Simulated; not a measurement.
# YOs2Si2, a composed functional: a self-consistent calculation at fixed positions

Program: an electronic-structure code (development build), plane waves with its own PAW datasets. The cell is strained, with displaced atoms. It was generated, and needn't be a real material.

## Input

Lengths are in Å, energies in eV and positions fractional. Keys for the starting density, mixing and convergence are left out.

```yaml
crystal:
  lattice:
    - [0.03076, 3.985066, 0.020351]
    - [4.160565, 0.03076, -0.010701]
    - [2.1082, 1.984069, -4.846644]
  atoms:
    - { symbol: "Y", position: [0.979799, 0.989863, 0.991469] }
    - { symbol: Os, position: [0.718398, 0.247761, 0.514858] }
    - { symbol: Os, position: [0.245896, 0.751246, 0.468072] }
    - { symbol: Si, position: [0.327336, 0.321847, 0.277854] }
    - { symbol: Si, position: [0.603682, 0.583192, 0.742893] }
kpoints:
  mp_grid: { grid: [3, 3, 3], shift: [0, 0, 0] }
magnetization:
  spin_polarized: false
scf:
  occupations: { method: fermi_dirac }
hamiltonian:
  pseudopotentials: { kind: paw }
  xc: { preset: r2scan0, exx: 0.307 }
basis:
  ecutwfc: 500
```

## Result

The hybrid ran on the mesh above. Its free energy and density were then corrected to a 5×5×4 mesh, by adding the change that an r2SCAN run showed between the two meshes.

- Free energy: -27925.9216 eV per cell, -5585.1843 eV per atom (its zero depends on the PAW datasets)
- Valence electrons: 51
- k-points at the start of the run: 14
- Spin: not polarised

Electrons near each atom are the smooth valence density's integral over a sphere (radii in Å: Y 1.40, Os 1.40, Si 1.40). The spheres may overlap, only waves up to 11 Å⁻¹ are summed, and the values aren't ionic charges.

| Atom | Electrons |
|---|---|
| Y 1 | 8.84 |
| Os 2 | 15.45 |
| Os 3 | 15.42 |
| Si 4 | 4.56 |
| Si 5 | 4.26 |

Long-wave Fourier components of the smooth valence density, as its integral over the cell times exp(-iG·r), in electrons:

| h k l | d, Å | Re | Im |
|---|---|---|---|
| 0 0 1 | 4.851 | -18.0 | -0.92 |
| 0 1 1 | 3.831 | 7.38 | 0.40 |
| 0 1 0 | 3.816 | 4.53 | -0.32 |
| 1 0 0 | 3.699 | 2.29 | 0.12 |
| 1 0 1 | 3.673 | 2.63 | 0.57 |
| 1 1 1 | 2.900 | -10.8 | -0.82 |
| 1 -1 0 | 2.856 | -10.5 | -1.79 |
| 0 1 2 | 2.560 | 1.01 | 0.47 |
| 0 1 -1 | 2.547 | 2.79 | 0.54 |
| 1 0 -1 | 2.524 | 8.53 | 0.77 |
| 1 0 2 | 2.499 | 7.84 | 1.70 |
| 1 1 0 | 2.493 | 18.3 | 2.32 |
| 1 1 2 | 2.485 | 17.6 | 4.20 |
| 1 -1 -1 | 2.473 | 17.8 | 0.88 |

This state isn't known to be the ground state.
